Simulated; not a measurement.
# Pb8Sb8O16Cl8, r2SCAN: a self-consistent calculation at fixed positions

Program: an electronic-structure code (development build), plane waves with its own PAW datasets. The cell is a slab in vacuum. It was generated, and needn't be a real material.

## Input

Lengths are in Å, energies in eV and positions fractional. Keys for the starting density, mixing and convergence are left out.

```yaml
crystal:
  lattice:
    - [7.850653, 0.0, 0.0]
    - [2.026957, -6.421259, 0.0]
    - [0.0, 0.0, 30.76826316]
  atoms:
    - { symbol: Pb, position: [0.799698, 0.255953, 0.27625869] }
    - { symbol: Pb, position: [0.283818, 0.41751, 0.39655693] }
    - { symbol: Pb, position: [0.739729, 0.630757, 0.5151967] }
    - { symbol: Pb, position: [0.204609, 0.826125, 0.64155854] }
    - { symbol: Pb, position: [0.652494, 0.938823, 0.35721136] }
    - { symbol: Pb, position: [0.104119, 0.109849, 0.47649412] }
    - { symbol: Pb, position: [0.572937, 0.287389, 0.60373752] }
    - { symbol: Pb, position: [0.064367, 0.487258, 0.72374131] }
    - { symbol: Sb, position: [0.139645, 0.998428, 0.35155927] }
    - { symbol: Sb, position: [0.582354, 0.214838, 0.48584982] }
    - { symbol: Sb, position: [0.041157, 0.364312, 0.59452283] }
    - { symbol: Sb, position: [0.537107, 0.556631, 0.71701433] }
    - { symbol: Sb, position: [0.344808, 0.179093, 0.27765907] }
    - { symbol: Sb, position: [0.792578, 0.372731, 0.39670149] }
    - { symbol: Sb, position: [0.261493, 0.560568, 0.51394354] }
    - { symbol: Sb, position: [0.702397, 0.754336, 0.64099448] }
    - { symbol: O, position: [0.327263, 0.154894, 0.34396669] }
    - { symbol: O, position: [0.808475, 0.300133, 0.46193421] }
    - { symbol: O, position: [0.2752, 0.4884, 0.58437869] }
    - { symbol: O, position: [0.73013, 0.683648, 0.70587599] }
    - { symbol: O, position: [0.865893, 0.153957, 0.34719582] }
    - { symbol: O, position: [0.313331, 0.326139, 0.4734539] }
    - { symbol: O, position: [0.805011, 0.47323, 0.59370602] }
    - { symbol: O, position: [0.260874, 0.710689, 0.71845196] }
    - { symbol: O, position: [0.123552, 0.053016, 0.29065365] }
    - { symbol: O, position: [0.587646, 0.221728, 0.41217755] }
    - { symbol: O, position: [0.067004, 0.425131, 0.53759841] }
    - { symbol: O, position: [0.542948, 0.601538, 0.65580627] }
    - { symbol: O, position: [0.621289, 0.052701, 0.28384595] }
    - { symbol: O, position: [0.048637, 0.22382, 0.40754715] }
    - { symbol: O, position: [0.552132, 0.392453, 0.52404688] }
    - { symbol: O, position: [0.018757, 0.570862, 0.65029874] }
    - { symbol: Cl, position: [0.963505, 0.607919, 0.3211845] }
    - { symbol: Cl, position: [0.447268, 0.78054, 0.44092667] }
    - { symbol: Cl, position: [0.915026, 0.965471, 0.56091361] }
    - { symbol: Cl, position: [0.385112, 0.166744, 0.67423299] }
    - { symbol: Cl, position: [0.495829, 0.584109, 0.31994997] }
    - { symbol: Cl, position: [0.96898, 0.769417, 0.43610293] }
    - { symbol: Cl, position: [0.425412, 0.927158, 0.56341284] }
    - { symbol: Cl, position: [0.895079, 0.141133, 0.68370132] }
kpoints:
  mp_grid: { grid: [3, 3, 1], shift: [0.5, 0.0, 0.0] }
magnetization:
  spin_polarized: false
scf:
  occupations: { method: cold, width: 0.036 }
  lower_state_search: "off"
hamiltonian:
  pseudopotentials: { kind: paw }
  xc: r2scan
efield:
  axis: 3
  dipole_correction: true
basis:
  ecutwfc: 500
```

## Result

- Free energy: -165130.7983 eV per cell, -4128.2700 eV per atom (its zero depends on the PAW datasets)
- Energy extrapolated to zero smearing: -165130.7987 eV per cell
- Valence electrons: 384
- k-points at the start of the run: 5
- Spin: not polarised

Electrons near each atom are the smooth valence density's integral over a sphere (radii in Å: Pb 1.40, Sb 1.40, O 0.95, Cl 1.28). The spheres may overlap, only waves up to 11 Å⁻¹ are summed, and the values aren't ionic charges.

| Atom | Electrons |
|---|---|
| Pb 1 | 11.85 |
| Pb 2 | 11.85 |
| Pb 3 | 11.75 |
| Pb 4 | 11.75 |
| Pb 5 | 11.82 |
| Pb 6 | 11.87 |
| Pb 7 | 11.81 |
| Pb 8 | 11.75 |
| Sb 9 | 13.36 |
| Sb 10 | 14.15 |
| Sb 11 | 13.97 |
| Sb 12 | 13.36 |
| Sb 13 | 12.99 |
| Sb 14 | 13.29 |
| Sb 15 | 13.18 |
| Sb 16 | 13.21 |
| O 17 | 5.77 |
| O 18 | 5.75 |
| O 19 | 5.64 |
| O 20 | 5.75 |
| O 21 | 5.77 |
| O 22 | 5.82 |
| O 23 | 5.86 |
| O 24 | 5.59 |
| O 25 | 5.75 |
| O 26 | 5.67 |
| O 27 | 5.85 |
| O 28 | 5.90 |
| O 29 | 5.65 |
| O 30 | 5.78 |
| O 31 | 6.04 |
| O 32 | 5.63 |
| Cl 33 | 6.19 |
| Cl 34 | 6.20 |
| Cl 35 | 6.20 |
| Cl 36 | 6.20 |
| Cl 37 | 6.18 |
| Cl 38 | 6.20 |
| Cl 39 | 6.20 |
| Cl 40 | 6.18 |

Long-wave Fourier components of the smooth valence density, as its integral over the cell times exp(-iG·r), in electrons:

| h k l | d, Å | Re | Im |
|---|---|---|---|
| 0 0 1 | 30.768 | -250 | -2.15 |
| 0 0 2 | 15.384 | 10.8 | 0.66 |
| 0 0 3 | 10.256 | 80.0 | 1.82 |
| 0 0 4 | 7.692 | -9.65 | -1.41 |
| 1 0 0 | 7.487 | -3.45 | 1.66 |
| 1 0 1 | 7.274 | 1.34 | -2.75 |
| 1 0 -1 | 7.274 | -0.28 | 0.17 |
| 1 0 2 | 6.732 | 4.34 | 2.82 |
| 1 0 -2 | 6.732 | 0.13 | -5.03 |
| 0 1 0 | 6.421 | -36.5 | -47.3 |
| 0 1 1 | 6.286 | -26.5 | -21.9 |
| 0 1 -1 | 6.286 | 83.7 | 91.5 |
| 0 0 5 | 6.154 | -46.0 | -0.73 |
| 1 0 3 | 6.047 | 1.04 | 3.70 |

This state isn't known to be the ground state.
